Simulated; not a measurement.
# Be2Sb2, a composed functional: a self-consistent calculation at fixed positions

Program: an electronic-structure code (development build), plane waves with its own PAW datasets. The cell is a known structure type with other elements put in, at an estimated volume. It was generated, and needn't be a real material.

## Input

Lengths are in Å, energies in eV and positions fractional. Keys for the starting density, mixing and convergence are left out.

```yaml
crystal:
  lattice:
    - [3.691679, 0.0, 0.0]
    - [-1.84584, 3.197091, 0.0]
    - [0.0, 0.0, 5.759613]
  atoms:
    - { symbol: Be, position: [0.0, 0.0, 0.0] }
    - { symbol: Be, position: [0.0, 0.0, 0.5] }
    - { symbol: Sb, position: [0.33333, 0.66667, 0.25] }
    - { symbol: Sb, position: [0.66666, 0.33333, 0.75] }
kpoints:
  mp_grid: { grid: [4, 4, 2], shift: [0, 0, 0] }
magnetization:
  spin_polarized: false
scf:
  occupations: { method: fermi_dirac, width: 0.0609 }
hamiltonian:
  pseudopotentials: { kind: paw }
  xc:
    exchange: pbe
    correlation: pbe
    exx: [{ coeff: 0.192, omega: 1.151 }, { coeff: 0.102 }]
basis:
  ecutwfc: 420
```

## Result

The hybrid ran on the mesh above. Its free energy and density were then corrected to a 6×6×3 mesh, by adding the change that a PBE run showed between the two meshes.

- Free energy: -13158.3795 eV per cell, -3289.5949 eV per atom (its zero depends on the PAW datasets)
- Valence electrons: 34
- k-points at the start of the run: 8
- Spin: not polarised

Electrons near each atom are the smooth valence density's integral over a sphere (radii in Å: Be 1.31, Sb 1.40). The spheres may overlap, only waves up to 11 Å⁻¹ are summed, and the values aren't ionic charges.

| Atom | Electrons |
|---|---|
| Be 1 | 1.92 |
| Be 2 | 1.92 |
| Sb 3 | 13.23 |
| Sb 4 | 13.23 |

Long-wave Fourier components of the smooth valence density, as its integral over the cell times exp(-iG·r), in electrons:

| h k l | d, Å | Re | Im |
|---|---|---|---|
| 1 0 0 | 3.197 | -8.04 | 0.00 |
| 0 1 0 | 3.197 | -8.04 | 0.00 |
| 1 -1 0 | 3.197 | -8.04 | 0.00 |
| 0 0 2 | 2.880 | -16.2 | 0.00 |
| 0 1 1 | 2.795 | 14.5 | 0.00 |
| 0 1 -1 | 2.795 | -14.5 | 0.00 |
| 1 0 1 | 2.795 | -14.5 | 0.00 |
| 1 0 -1 | 2.795 | 14.5 | 0.00 |
| 1 -1 1 | 2.795 | 14.5 | 0.00 |
| 1 -1 -1 | 2.795 | -14.5 | 0.00 |
| 0 1 2 | 2.140 | 6.44 | 0.00 |
| 0 1 -2 | 2.140 | 6.44 | 0.00 |
| 1 0 2 | 2.140 | 6.44 | 0.00 |
| 1 0 -2 | 2.140 | 6.44 | 0.00 |

This state isn't known to be the ground state.
